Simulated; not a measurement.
# Cl4Bi2Ag2S2, r2SCAN with spin-orbit coupling: a self-consistent calculation at fixed positions

Program: an electronic-structure code (development build), plane waves with its own PAW datasets. The cell is strained, with displaced atoms. It was generated, and needn't be a real material.

## Input

Lengths are in Å, energies in eV and positions fractional. Keys for the starting density, mixing and convergence are left out.

```yaml
crystal:
  lattice:
    - [3.870783, 0.006769, 0.001891]
    - [1.923705, -6.681307, -0.022967]
    - [-0.004202, -0.030777, -8.59975]
  atoms:
    - { symbol: Cl, position: [0.306955, 0.277156, 0.472768] }
    - { symbol: Cl, position: [0.692279, 0.673702, 0.942414] }
    - { symbol: Cl, position: [0.595847, 0.69342, 0.560627] }
    - { symbol: Cl, position: [0.398236, 0.2866, 0.048972] }
    - { symbol: Bi, position: [0.292538, 0.387429, 0.795136] }
    - { symbol: Bi, position: [0.775342, 0.607404, 0.274502] }
    - { symbol: Ag, position: [0.001894, 0.012845, 0.491754] }
    - { symbol: Ag, position: [0.041061, 0.020726, 0.004525] }
    - { symbol: S, position: [0.879413, 0.174297, 0.791778] }
    - { symbol: S, position: [0.950514, 0.841425, 0.249281] }
kpoints:
  mp_grid: { grid: [5, 3, 2], shift: [0.0, 0.0, 0.0] }
magnetization:
  noncollinear: true
  spin_orbit: true
scf:
  occupations: { method: fermi_dirac }
hamiltonian:
  pseudopotentials: { kind: paw_fr }
  xc: r2scan
basis:
  ecutwfc: 500
```

## Result

- Free energy: -46091.1286 eV per cell, -4609.1129 eV per atom (its zero depends on the PAW datasets)
- Energy extrapolated to zero smearing: -46091.1276 eV per cell
- Valence electrons: 108
- k-points at the start of the run: 16
- Spin: spinor wavefunctions, with every site's spin moment under 0.01 μB

Electrons near each atom are the smooth valence density's integral over a sphere (radii in Å: Cl 1.28, Bi 1.40, Ag 1.40, S 1.32). The spheres may overlap, only waves up to 11 Å⁻¹ are summed, and the values aren't ionic charges.

| Atom | Electrons |
|---|---|
| Cl 1 | 6.27 |
| Cl 2 | 6.25 |
| Cl 3 | 6.24 |
| Cl 4 | 6.43 |
| Bi 5 | 13.03 |
| Bi 6 | 13.29 |
| Ag 7 | 18.02 |
| Ag 8 | 18.30 |
| S 9 | 5.86 |
| S 10 | 6.12 |

Long-wave Fourier components of the smooth valence density, as its integral over the cell times exp(-iG·r), in electrons:

| h k l | d, Å | Re | Im |
|---|---|---|---|
| 0 0 1 | 8.600 | 2.94 | -0.29 |
| 0 1 0 | 6.684 | 12.4 | -5.00 |
| 0 1 1 | 5.296 | 14.3 | -7.38 |
| 0 1 -1 | 5.260 | -17.3 | -2.63 |
| 0 0 2 | 4.300 | 20.5 | 10.3 |
| 1 0 0 | 3.721 | 22.8 | -0.07 |
| 1 1 0 | 3.715 | 11.1 | -3.67 |
| 0 1 2 | 3.628 | 36.1 | -9.75 |
| 0 1 -2 | 3.604 | 31.3 | -0.85 |
| 1 0 -1 | 3.419 | -12.7 | 2.46 |
| 1 0 1 | 3.412 | 11.4 | -9.50 |
| 1 1 1 | 3.411 | -5.57 | 4.98 |
| 1 1 -1 | 3.409 | 5.71 | -2.33 |
| 0 2 0 | 3.342 | 13.9 | -8.00 |

This state isn't known to be the ground state.
